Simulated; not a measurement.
# BaYb2NiO5, PBEsol: a self-consistent calculation at fixed positions

Program: an electronic-structure code (development build), plane waves with its own PAW datasets. The cell is a known structure type with other elements put in, at an estimated volume. It was generated, and needn't be a real material.

## Input

Lengths are in Å, energies in eV and positions fractional. Keys for the starting density, mixing and convergence are left out.

```yaml
crystal:
  lattice:
    - [0.0, 5.781028, 0.0]
    - [3.790335, 0.0, 0.0]
    - [1.895168, 2.890514, -5.681401]
  atoms:
    - { symbol: Ba, position: [0.5, 0.5, 0.0] }
    - { symbol: Yb, position: [0.2033, 0.7033, 0.5934], spin: 1.0 }
    - { symbol: Yb, position: [0.7967, 0.2967, 0.4066], spin: 1.0 }
    - { symbol: Ni, position: [0.0, 0.0, 0.0], spin: 2.0 }
    - { symbol: O, position: [0.3898, 0.1499, 0.7002] }
    - { symbol: O, position: [0.91, 0.1499, 0.7002] }
    - { symbol: O, position: [0.6102, 0.8501, 0.2998] }
    - { symbol: O, position: [0.09, 0.8501, 0.2998] }
    - { symbol: O, position: [0.0, 0.5, 0.0] }
kpoints:
  mp_grid: { grid: [4, 5, 3], shift: [0.5, 0.0, 0.5] }
magnetization:
  spin_polarized: true
  magnetic_field: -22.95
scf:
  occupations: { method: fermi_dirac }
hamiltonian:
  pseudopotentials: { kind: paw }
  xc: pbesol
basis:
  ecutwfc: 420
```

## Result

- Free energy: -41834.3878 eV per cell, -4648.2653 eV per atom (its zero depends on the PAW datasets)
- Energy extrapolated to zero smearing: -41834.1646 eV per cell
- Valence electrons: 106
- k-points at the start of the run: 30
- Spin: collinear
- Total spin moment of the cell: about -3.0 μB

Electrons near each atom are the smooth valence density's integral over a sphere (radii in Å: Ba 1.40, Yb 1.40, Ni 1.38, O 0.95). The spheres may overlap, only waves up to 11 Å⁻¹ are summed, and the values aren't ionic charges. The spin moments are the program's own, from other spheres that don't overlap.

| Atom | Electrons | Spin moment, μB |
|---|---|---|
| Ba 1 | 7.35 | 0.00 |
| Yb 2 | 22.13 | -0.67 |
| Yb 3 | 22.13 | -0.67 |
| Ni 4 | 17.91 | -1.13 |
| O 5 | 5.61 | -0.11 |
| O 6 | 5.61 | -0.11 |
| O 7 | 5.61 | -0.11 |
| O 8 | 5.61 | -0.11 |
| O 9 | 5.72 | -0.09 |

Long-wave Fourier components of the smooth valence density, as its integral over the cell times exp(-iG·r), in electrons:

| h k l | d, Å | Re | Im |
|---|---|---|---|
| 0 0 1 | 5.681 | -12.9 | 0.00 |
| 1 0 0 | 5.152 | 27.7 | 0.00 |
| 1 0 1 | 5.152 | 27.7 | 0.00 |
| 0 1 0 | 3.596 | 6.33 | 0.00 |
| 0 1 1 | 3.596 | 6.33 | 0.00 |
| 1 1 1 | 3.170 | -19.8 | 0.00 |
| 1 -1 0 | 3.170 | -19.8 | 0.00 |
| 1 0 2 | 3.168 | -12.6 | 0.00 |
| 1 0 -1 | 3.168 | -12.6 | 0.00 |
| 2 0 1 | 2.890 | 35.2 | 0.00 |
| 0 0 2 | 2.841 | 18.6 | 0.00 |
| 1 1 0 | 2.768 | 37.2 | 0.00 |
| 1 1 2 | 2.768 | 37.2 | 0.00 |
| 1 -1 1 | 2.768 | 37.2 | 0.00 |

This state isn't known to be the ground state.
